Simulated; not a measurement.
# Tl3Sm, r2SCAN: a self-consistent calculation at fixed positions

Program: an electronic-structure code (development build), plane waves with its own PAW datasets. The cell matches entry 1527290 of the Crystallography Open Database, at 1.004 times its volume per atom.

## Input

Lengths are in Å, energies in eV and positions fractional. Keys for the starting density, mixing and convergence are left out.

```yaml
crystal:
  lattice:
    - [4.719154, 0.0, 0.0]
    - [0.0, 4.719154, 0.0]
    - [0.0, 0.0, 4.719154]
  atoms:
    - { symbol: Tl, position: [0.0, 0.5, 0.5] }
    - { symbol: Tl, position: [0.5, 0.0, 0.5] }
    - { symbol: Tl, position: [0.5, 0.5, 0.0] }
    - { symbol: Sm, position: [0.0, 0.0, 0.0] }
kpoints:
  mp_grid: { grid: [4, 4, 4], shift: [0.0, 0.0, 0.0] }
magnetization:
  spin_polarized: false
scf:
  occupations: { method: gaussian, width: 0.0312 }
  lower_state_search: standard
hamiltonian:
  pseudopotentials: { kind: paw }
  xc: r2scan
basis:
  ecutwfc: 500
```

## Result

- Free energy: -42630.3829 eV per cell, -10657.5957 eV per atom (its zero depends on the PAW datasets)
- Energy extrapolated to zero smearing: -42630.3814 eV per cell
- Valence electrons: 55
- k-points at the start of the run: 36 (the crystal's symmetry wasn't imposed)
- Spin: not polarised

Electrons near each atom are the smooth valence density's integral over a sphere (radii in Å: Tl 1.40, Sm 1.40). The spheres may overlap, only waves up to 11 Å⁻¹ are summed, and the values aren't ionic charges.

| Atom | Electrons |
|---|---|
| Tl 1 | 11.37 |
| Tl 2 | 11.37 |
| Tl 3 | 11.37 |
| Sm 4 | 13.71 |

Long-wave Fourier components of the smooth valence density, as its integral over the cell times exp(-iG·r), in electrons:

| h k l | d, Å | Re | Im |
|---|---|---|---|
| 0 0 1 | 4.719 | 2.18 | 0.00 |
| 0 1 0 | 4.719 | 2.18 | 0.00 |
| 1 0 0 | 4.719 | 2.18 | 0.00 |
| 0 1 1 | 3.337 | 1.74 | 0.00 |
| 0 1 -1 | 3.337 | 1.74 | 0.00 |
| 1 0 1 | 3.337 | 1.74 | 0.00 |
| 1 0 -1 | 3.337 | 1.74 | 0.00 |
| 1 1 0 | 3.337 | 1.74 | 0.00 |
| 1 -1 0 | 3.337 | 1.74 | 0.00 |
| 1 1 1 | 2.725 | 26.3 | 0.00 |
| 1 1 -1 | 2.725 | 26.3 | 0.00 |
| 1 -1 1 | 2.725 | 26.3 | 0.00 |
| 1 -1 -1 | 2.725 | 26.3 | 0.00 |
| 0 0 2 | 2.360 | 21.7 | 0.00 |

This state isn't known to be the ground state.
